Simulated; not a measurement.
# K2PdCl3Mn, r2SCAN +U: a self-consistent calculation at fixed positions

Program: an electronic-structure code (development build), plane waves with its own PAW datasets. The cell is a crystal's, with a point defect. It was generated, and needn't be a real material.

## Input

Lengths are in Å, energies in eV and positions fractional. Keys for the starting density, mixing and convergence are left out.

```yaml
crystal:
  lattice:
    - [6.809536, 0.048445, 0.044786]
    - [0.048445, 6.89512, 0.063226]
    - [0.026083, 0.036822, 4.001758]
  atoms:
    - { symbol: K, position: [0.016407, 0.525257, 0.494324] }
    - { symbol: K, position: [0.508738, 0.016441, 0.525641] }
    - { symbol: Pd, position: [0.015309, 0.995799, 0.004263] }
    - { symbol: Cl, position: [0.198959, 0.239498, 0.037466] }
    - { symbol: Cl, position: [0.747352, 0.218268, 0.00255] }
    - { symbol: Mn, position: [0.7404, 0.790742, 0.046174] }
    - { symbol: Cl, position: [0.239982, 0.721732, 0.994924] }
kpoints:
  mp_grid: { grid: [3, 3, 5], shift: [0.5, 0.0, 0.5] }
magnetization:
  spin_polarized: false
scf:
  occupations: { method: fermi_dirac }
  lower_state_search: "off"
hamiltonian:
  pseudopotentials: { kind: paw }
  xc: r2scan
  hubbard:
    projectors: all-electron-ortho-atomic
    sites: [{ species: Mn, l: d, u_eff: 2.09 }]
basis:
  ecutwfc: 500
```

## Result

- Free energy: -17226.3695 eV per cell, -2460.9099 eV per atom (its zero depends on the PAW datasets)
- Energy extrapolated to zero smearing: -17226.3633 eV per cell
- Valence electrons: 72
- k-points at the start of the run: 23
- Spin: not polarised

Electrons near each atom are the smooth valence density's integral over a sphere (radii in Å: K 1.40, Pd 1.40, Cl 1.28, Mn 1.40). The spheres may overlap, only waves up to 11 Å⁻¹ are summed, and the values aren't ionic charges.

| Atom | Electrons |
|---|---|
| K 1 | 7.89 |
| K 2 | 7.89 |
| Pd 3 | 17.58 |
| Cl 4 | 6.45 |
| Cl 5 | 6.26 |
| Mn 6 | 14.09 |
| Cl 7 | 6.25 |

Eigenvalues of the Hubbard occupation matrices (for one spin):

- Mn 6 3d: 0.03 0.04 0.90 0.98 0.98

Long-wave Fourier components of the smooth valence density, as its integral over the cell times exp(-iG·r), in electrons:

| h k l | d, Å | Re | Im |
|---|---|---|---|
| 0 1 0 | 6.894 | 20.5 | 7.99 |
| 1 0 0 | 6.809 | 17.8 | 5.90 |
| 1 1 0 | 4.878 | -5.47 | 4.98 |
| 1 -1 0 | 4.811 | 7.89 | 4.35 |
| 0 0 1 | 4.001 | 27.2 | -4.02 |
| 0 1 1 | 3.488 | 18.1 | 6.16 |
| 1 0 1 | 3.469 | 15.9 | 4.27 |
| 0 2 0 | 3.447 | 1.92 | -0.23 |
| 0 1 -1 | 3.433 | 13.9 | 6.52 |
| 1 0 -1 | 3.430 | 11.1 | 7.42 |
| 2 0 0 | 3.404 | 0.82 | -8.47 |
| 1 1 1 | 3.128 | 16.1 | 2.35 |
| 1 2 0 | 3.093 | 5.21 | -7.46 |
| 1 -1 -1 | 3.082 | 26.7 | 8.86 |

This state isn't known to be the ground state.
